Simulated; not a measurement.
# DyRu3B2, PBE: a self-consistent calculation at fixed positions

Program: an electronic-structure code (development build), plane waves with its own PAW datasets. The cell is strained, with displaced atoms. It was generated, and needn't be a real material.

## Input

Lengths are in Å, energies in eV and positions fractional. Keys for the starting density, mixing and convergence are left out.

```yaml
crystal:
  lattice:
    - [5.455434, -0.014624, 0.031698]
    - [-2.740382, 4.789112, 0.007975]
    - [0.017401, 0.015101, 3.025656]
  atoms:
    - { symbol: Dy, position: [0.966445, 0.968496, 0.003354] }
    - { symbol: Ru, position: [0.501153, 0.969292, 0.540469] }
    - { symbol: Ru, position: [0.506207, 0.500891, 0.472924] }
    - { symbol: Ru, position: [0.014292, 0.463345, 0.475592] }
    - { symbol: B, position: [0.31066, 0.654354, 0.000186] }
    - { symbol: B, position: [0.648895, 0.357597, 0.043329] }
kpoints:
  mp_grid: { grid: [4, 4, 6], shift: [0.5, 0.5, 0.5] }
magnetization:
  spin_polarized: false
scf:
  occupations: { method: fermi_dirac }
  lower_state_search: "off"
hamiltonian:
  pseudopotentials: { kind: paw }
  xc: pbe
basis:
  ecutwfc: 420
```

## Result

- Free energy: -28551.2364 eV per cell, -4758.5394 eV per atom (its zero depends on the PAW datasets)
- Energy extrapolated to zero smearing: -28550.8564 eV per cell
- Valence electrons: 74
- k-points at the start of the run: 48
- Spin: not polarised

Electrons near each atom are the smooth valence density's integral over a sphere (radii in Å: Dy 1.40, Ru 1.40, B 1.15). The spheres may overlap, only waves up to 11 Å⁻¹ are summed, and the values aren't ionic charges.

| Atom | Electrons |
|---|---|
| Dy 1 | 18.04 |
| Ru 2 | 15.44 |
| Ru 3 | 15.74 |
| Ru 4 | 15.56 |
| B 5 | 3.38 |
| B 6 | 3.21 |

Long-wave Fourier components of the smooth valence density, as its integral over the cell times exp(-iG·r), in electrons:

| h k l | d, Å | Re | Im |
|---|---|---|---|
| 0 1 0 | 4.782 | 0.44 | 2.92 |
| 1 -1 0 | 4.750 | 2.40 | 6.14 |
| 1 0 0 | 4.727 | 0.76 | 2.56 |
| 0 0 1 | 3.025 | -13.1 | -1.40 |
| 1 -2 0 | 2.759 | 4.32 | -2.56 |
| 1 1 0 | 2.746 | 4.43 | 1.64 |
| 2 -1 0 | 2.728 | 5.33 | 5.74 |
| 0 1 1 | 2.568 | 17.1 | 7.23 |
| 1 0 1 | 2.566 | 18.1 | 0.54 |
| 1 -1 1 | 2.558 | 17.3 | -6.21 |
| 1 -1 -1 | 2.546 | 17.9 | -1.40 |
| 0 1 -1 | 2.545 | 18.7 | -2.07 |
| 1 0 -1 | 2.531 | 17.4 | 4.43 |
| 0 2 0 | 2.391 | 30.3 | 10.2 |

This state isn't known to be the ground state.
